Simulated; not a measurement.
# Ge4Ca2Be4, PBE: a self-consistent calculation at fixed positions

Program: an electronic-structure code (development build), plane waves with its own PAW datasets. The cell matches entry 7222659 of the Crystallography Open Database, at 0.994 times its volume per atom.

## Input

Lengths are in Å, energies in eV and positions fractional. Keys for the starting density, mixing and convergence are left out.

```yaml
crystal:
  lattice:
    - [4.011447, 0.0, 0.0]
    - [0.0, 4.011447, 0.0]
    - [0.0, 0.0, 9.898895]
  atoms:
    - { symbol: Ge, position: [0.25, 0.25, 0.368] }
    - { symbol: Ge, position: [0.75, 0.75, 0.632] }
    - { symbol: Ca, position: [0.25, 0.25, 0.749] }
    - { symbol: Ca, position: [0.75, 0.75, 0.251] }
    - { symbol: Be, position: [0.25, 0.25, 0.108] }
    - { symbol: Be, position: [0.75, 0.75, 0.892] }
    - { symbol: Ge, position: [0.75, 0.25, 0.0] }
    - { symbol: Ge, position: [0.25, 0.75, 0.0] }
    - { symbol: Be, position: [0.75, 0.25, 0.5] }
    - { symbol: Be, position: [0.25, 0.75, 0.5] }
kpoints:
  mp_grid: { grid: [5, 5, 2], shift: [0.5, 0.5, 0.5] }
magnetization:
  spin_polarized: false
scf:
  occupations: { method: fermi_dirac }
  lower_state_search: "off"
hamiltonian:
  pseudopotentials: { kind: paw }
  xc: pbe
basis:
  ecutwfc: 420
```

## Result

- Free energy: -21186.7276 eV per cell, -2118.6728 eV per atom (its zero depends on the PAW datasets)
- Energy extrapolated to zero smearing: -21186.6890 eV per cell
- Valence electrons: 84
- k-points at the start of the run: 6
- Spin: not polarised

Electrons near each atom are the smooth valence density's integral over a sphere (radii in Å: Ge 1.40, Ca 1.40, Be 1.31). The spheres may overlap, only waves up to 11 Å⁻¹ are summed, and the values aren't ionic charges.

| Atom | Electrons |
|---|---|
| Ge 1 | 13.09 |
| Ge 2 | 13.09 |
| Ca 3 | 8.51 |
| Ca 4 | 8.51 |
| Be 5 | 2.16 |
| Be 6 | 2.16 |
| Ge 7 | 13.18 |
| Ge 8 | 13.18 |
| Be 9 | 1.85 |
| Be 10 | 1.85 |

Long-wave Fourier components of the smooth valence density, as its integral over the cell times exp(-iG·r), in electrons:

| h k l | d, Å | Re | Im |
|---|---|---|---|
| 0 0 1 | 9.899 | 7.79 | 0.00 |
| 0 0 2 | 4.949 | 9.45 | 0.00 |
| 0 1 1 | 3.718 | -4.05 | 0.00 |
| 0 1 -1 | 3.718 | 4.05 | 0.00 |
| 1 0 1 | 3.718 | -4.05 | 0.00 |
| 1 0 -1 | 3.718 | 4.05 | 0.00 |
| 0 0 3 | 3.300 | 34.8 | 0.00 |
| 0 1 2 | 3.116 | 18.3 | 0.00 |
| 0 1 -2 | 3.116 | -18.3 | 0.00 |
| 1 0 2 | 3.116 | 18.3 | 0.00 |
| 1 0 -2 | 3.116 | -18.3 | 0.00 |
| 1 1 0 | 2.837 | -10.6 | 0.00 |
| 1 -1 0 | 2.837 | 10.6 | 0.00 |
| 1 1 1 | 2.727 | 29.2 | 0.00 |

This state isn't known to be the ground state.
